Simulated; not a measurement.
# SbMgCu, PBEsol with spin-orbit coupling: a self-consistent calculation at fixed positions

Program: an electronic-structure code (development build), plane waves with its own PAW datasets. The cell is strained, with displaced atoms. It was generated, and needn't be a real material.

## Input

Lengths are in Å, energies in eV and positions fractional. Keys for the starting density, mixing and convergence are left out.

```yaml
crystal:
  lattice:
    - [-0.013494, 3.190888, 2.942581]
    - [3.191133, -0.076805, 3.005892]
    - [3.154935, 3.218001, -0.040608]
  atoms:
    - { symbol: Sb, position: [0.022796, 0.091931, 0.952749] }
    - { symbol: Mg, position: [0.484048, 0.458302, 0.542958] }
    - { symbol: Cu, position: [0.296121, 0.350969, 0.192494] }
kpoints:
  mp_grid: { grid: [5, 5, 5], shift: [0.0, 0.5, 0.0] }
magnetization:
  noncollinear: true
  spin_orbit: true
scf:
  occupations: { method: fermi_dirac, width: 0.014 }
hamiltonian:
  pseudopotentials: { kind: paw_fr }
  xc: pbesol
basis:
  ecutwfc: 420
```

## Result

- Free energy: -14911.6486 eV per cell, -4970.5495 eV per atom (its zero depends on the PAW datasets)
- Energy extrapolated to zero smearing: -14911.6486 eV per cell
- Valence electrons: 44
- k-points at the start of the run: 63
- Spin: spinor wavefunctions, with every site's spin moment under 0.01 μB

Electrons near each atom are the smooth valence density's integral over a sphere (radii in Å: Sb 1.40, Mg 1.40, Cu 1.40). The spheres may overlap, only waves up to 11 Å⁻¹ are summed, and the values aren't ionic charges.

| Atom | Electrons |
|---|---|
| Sb 1 | 13.28 |
| Mg 2 | 9.13 |
| Cu 3 | 18.66 |

Long-wave Fourier components of the smooth valence density, as the integral over the cell of the density times exp(-iG·r), in electrons:

| h k l | d, Å | Re | Im |
|---|---|---|---|
| 0 1 0 | 3.686 | -8.14 | -20.4 |
| 0 0 1 | 3.632 | 8.05 | -9.62 |
| 1 0 0 | 3.586 | -1.97 | -17.2 |
| 1 1 1 | 3.569 | 10.1 | 8.28 |
| 1 0 1 | 3.241 | 1.52 | -0.87 |
| 0 1 1 | 3.179 | 1.81 | 1.41 |
| 1 1 0 | 2.993 | 4.44 | 8.34 |
| 1 -1 0 | 2.287 | 24.1 | 6.05 |
| 1 1 2 | 2.253 | 24.7 | -4.40 |
| 0 1 -1 | 2.236 | 16.2 | -12.3 |
| 1 2 1 | 2.187 | 13.6 | -14.6 |
| 1 0 -1 | 2.172 | 20.9 | -7.84 |
| 2 1 1 | 2.163 | 19.1 | -11.3 |
| 1 -1 1 | 1.965 | 6.27 | -2.22 |

This state isn't known to be the ground state.
